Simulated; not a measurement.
# Cu2As4Ag2, a composed functional: a self-consistent calculation at fixed positions

Program: an electronic-structure code (development build), plane waves with its own PAW datasets. The cell is a known structure type with other elements put in, at an estimated volume. It was generated, and needn't be a real material.

## Input

Lengths are in Å, energies in eV and positions fractional. Keys for the starting density, mixing and convergence are left out.

```yaml
crystal:
  lattice:
    - [1.805519, 3.12725, 0.0]
    - [-1.805519, 3.12725, 0.0]
    - [0.0, 0.0, 14.728142]
  atoms:
    - { symbol: Cu, position: [0.0, 0.0, 0.0] }
    - { symbol: Cu, position: [0.0, 0.0, 0.5] }
    - { symbol: As, position: [0.33333, 0.33334, 0.08333] }
    - { symbol: As, position: [0.66667, 0.66666, 0.58333] }
    - { symbol: As, position: [0.33333, 0.33334, 0.41667] }
    - { symbol: As, position: [0.66667, 0.66666, 0.91667] }
    - { symbol: Ag, position: [0.33333, 0.33334, 0.25] }
    - { symbol: Ag, position: [0.66667, 0.66666, 0.75] }
kpoints:
  mp_grid: { grid: [4, 4, 1], shift: [0, 0, 0] }
magnetization:
  spin_polarized: false
scf:
  occupations: { method: fermi_dirac }
hamiltonian:
  pseudopotentials: { kind: paw }
  xc: { exchange: pbesol, correlation: pbesol, exx: { coeff: 0.373 } }
basis:
  ecutwfc: 420
```

## Result

The hybrid ran on the mesh above. Its free energy and density were then corrected to a 6×6×2 mesh, by adding the change that a PBEsol run showed between the two meshes.

- Free energy: -47644.6823 eV per cell, -5955.5853 eV per atom (its zero depends on the PAW datasets)
- Valence electrons: 136
- k-points at the start of the run: 4
- Spin: not polarised

Electrons near each atom are the smooth valence density's integral over a sphere (radii in Å: Cu 1.40, As 1.40, Ag 1.40). The spheres may overlap, only waves up to 11 Å⁻¹ are summed, and the values aren't ionic charges.

| Atom | Electrons |
|---|---|
| Cu 1 | 19.06 |
| Cu 2 | 19.06 |
| As 3 | 14.02 |
| As 4 | 14.02 |
| As 5 | 14.02 |
| As 6 | 14.02 |
| Ag 7 | 18.09 |
| Ag 8 | 18.09 |

Long-wave Fourier components of the smooth valence density, as its integral over the cell times exp(-iG·r), in electrons:

| h k l | d, Å | Re | Im |
|---|---|---|---|
| 0 0 2 | 7.364 | 28.6 | 0.00 |
| 0 0 4 | 3.682 | 37.8 | 0.00 |
| 0 1 0 | 3.127 | -3.79 | 0.00 |
| 1 0 0 | 3.127 | -3.79 | 0.00 |
| 1 1 0 | 3.127 | -3.79 | 0.00 |
| 0 1 1 | 3.059 | -39.7 | 0.00 |
| 0 1 -1 | 3.059 | 39.7 | 0.00 |
| 1 0 1 | 3.059 | -39.7 | 0.00 |
| 1 0 -1 | 3.059 | 39.7 | 0.00 |
| 1 1 1 | 3.059 | 39.7 | 0.00 |
| 1 1 -1 | 3.059 | -39.7 | 0.00 |
| 0 1 2 | 2.878 | 31.2 | 0.00 |
| 0 1 -2 | 2.878 | 31.2 | 0.00 |
| 1 0 2 | 2.878 | 31.2 | 0.00 |

This state isn't known to be the ground state.
